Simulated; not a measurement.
# Tm2Sb2, r2SCAN +U: a self-consistent calculation at fixed positions

Program: an electronic-structure code (development build), plane waves with its own PAW datasets. The cell is a known structure type with other elements put in, at an estimated volume. It was generated, and needn't be a real material.

## Input

Lengths are in Å, energies in eV and positions fractional. Keys for the starting density, mixing and convergence are left out.

```yaml
crystal:
  lattice:
    - [6.14059012, 3.07029506, 3.07029506]
    - [3.07029506, 6.14059012, 3.07029506]
    - [3.07029506, 3.07029506, 6.14059012]
  atoms:
    - { symbol: Tm, position: [0.0, 0.0, 0.0], spin: 2.0 }
    - { symbol: Tm, position: [0.5, 0.5, 0.5], spin: 2.0 }
    - { symbol: Sb, position: [0.25, 0.25, 0.25] }
    - { symbol: Sb, position: [0.75, 0.75, 0.75] }
kpoints:
  mp_grid: { grid: [5, 5, 5], shift: [0.5, 0.5, 0.5] }
magnetization:
  spin_polarized: true
scf:
  occupations: { method: gaussian, width: 0.0446 }
hamiltonian:
  pseudopotentials: { kind: paw }
  xc: r2scan
  hubbard:
    projectors: all-electron-ortho-atomic
    sites: [{ species: Tm, l: f, u_eff: 3.84 }]
basis:
  ecutwfc: 500
```

## Result

- Free energy: -38848.1031 eV per cell, -9712.0258 eV per atom (its zero depends on the PAW datasets)
- Energy extrapolated to zero smearing: -38848.1015 eV per cell
- Valence electrons: 76
- k-points at the start of the run: 63 (the crystal's symmetry wasn't imposed)
- Spin: collinear
- Total spin moment of the cell: about 3.9 μB

Electrons near each atom are the smooth valence density's integral over a sphere (radii in Å: Tm 1.40, Sb 1.40). The spheres may overlap, only waves up to 11 Å⁻¹ are summed, and the values aren't ionic charges. The spin moments are the program's own, from other spheres that don't overlap.

| Atom | Electrons | Spin moment, μB |
|---|---|---|
| Tm 1 | 20.61 | 1.94 |
| Tm 2 | 20.61 | 1.94 |
| Sb 3 | 13.29 | -0.01 |
| Sb 4 | 13.29 | -0.01 |

Long-wave Fourier components of the smooth valence density, as its integral over the cell times exp(-iG·r), in electrons:

| h k l | d, Å | Re | Im |
|---|---|---|---|
| 0 1 1 | 3.545 | 13.6 | 0.00 |
| 1 0 1 | 3.545 | 13.6 | 0.00 |
| 1 1 0 | 3.545 | 13.6 | 0.00 |
| 2 2 2 | 3.545 | 13.6 | 0.00 |
| 1 2 1 | 3.070 | 49.7 | 0.00 |
| 2 1 1 | 3.070 | 49.7 | 0.00 |
| 1 1 2 | 3.070 | 49.7 | 0.00 |
| 1 -1 0 | 2.171 | 37.5 | 0.00 |
| 1 0 -1 | 2.171 | 37.5 | 0.00 |
| 0 1 -1 | 2.171 | 37.5 | 0.00 |
| 2 3 3 | 2.171 | 37.5 | 0.00 |
| 3 3 2 | 2.171 | 37.6 | 0.00 |
| 3 2 3 | 2.171 | 37.5 | 0.00 |
| 0 2 0 | 1.851 | 10.8 | 0.00 |

This state isn't known to be the ground state. An open f shell has many self-consistent states, and a run often ends in a higher one.
